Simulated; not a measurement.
# Sm2S2, PBE: a self-consistent calculation at fixed positions

Program: an electronic-structure code (development build), plane waves with its own PAW datasets. The cell matches entry 1537773 of the Crystallography Open Database, at 1.032 times its volume per atom.

## Input

Lengths are in Å, energies in eV and positions fractional. Keys for the starting density, mixing and convergence are left out.

```yaml
crystal:
  lattice:
    - [2.87971638, 2.87971638, 5.75943276]
    - [5.75943276, 2.87971638, 2.87971638]
    - [2.87971638, 5.75943276, 2.87971638]
  atoms:
    - { symbol: Sm, position: [0.25, 0.25, 0.25] }
    - { symbol: Sm, position: [0.75, 0.75, 0.75] }
    - { symbol: S, position: [0.0, 0.0, 0.0] }
    - { symbol: S, position: [0.5, 0.5, 0.5] }
kpoints:
  mp_grid: { grid: [5, 5, 5], shift: [0.0, 0.0, 0.0] }
magnetization:
  spin_polarized: true
scf:
  occupations: { method: fermi_dirac }
hamiltonian:
  pseudopotentials: { kind: paw }
  xc: pbe
basis:
  ecutwfc: 420
```

## Result

- Free energy: -18302.0588 eV per cell, -4575.5147 eV per atom (its zero depends on the PAW datasets)
- Energy extrapolated to zero smearing: -18301.8281 eV per cell
- Valence electrons: 44
- k-points at the start of the run: 19
- Spin: collinear
- Total spin moment of the cell: about 11.8 μB

Electrons near each atom are the smooth valence density's integral over a sphere (radii in Å: Sm 1.40, S 1.32). The spheres may overlap, only waves up to 11 Å⁻¹ are summed, and the values aren't ionic charges. The spin moments are the program's own, from other spheres that don't overlap.

| Atom | Electrons | Spin moment, μB |
|---|---|---|
| Sm 1 | 13.78 | 5.61 |
| Sm 2 | 13.78 | 5.61 |
| S 3 | 5.44 | -0.06 |
| S 4 | 5.44 | -0.06 |

Long-wave Fourier components of the smooth valence density, as its integral over the cell times exp(-iG·r), in electrons:

| h k l | d, Å | Re | Im |
|---|---|---|---|
| 0 1 1 | 3.325 | -12.9 | 0.00 |
| 1 0 1 | 3.325 | -12.9 | 0.00 |
| 1 1 0 | 3.325 | -12.9 | 0.00 |
| 2 2 2 | 3.325 | -12.9 | 0.00 |
| 1 1 2 | 2.880 | 21.9 | 0.00 |
| 1 2 1 | 2.880 | 21.9 | 0.00 |
| 2 1 1 | 2.880 | 21.9 | 0.00 |
| 0 1 -1 | 2.036 | 12.4 | 0.00 |
| 1 0 -1 | 2.036 | 12.4 | 0.00 |
| 1 -1 0 | 2.036 | 12.4 | 0.00 |
| 2 3 3 | 2.036 | 12.4 | 0.00 |
| 3 2 3 | 2.036 | 12.4 | 0.00 |
| 3 3 2 | 2.036 | 12.4 | 0.00 |
| 1 3 2 | 1.736 | -7.31 | 0.00 |

This state isn't known to be the ground state. An open f shell has many self-consistent states, and a run often ends in a higher one.
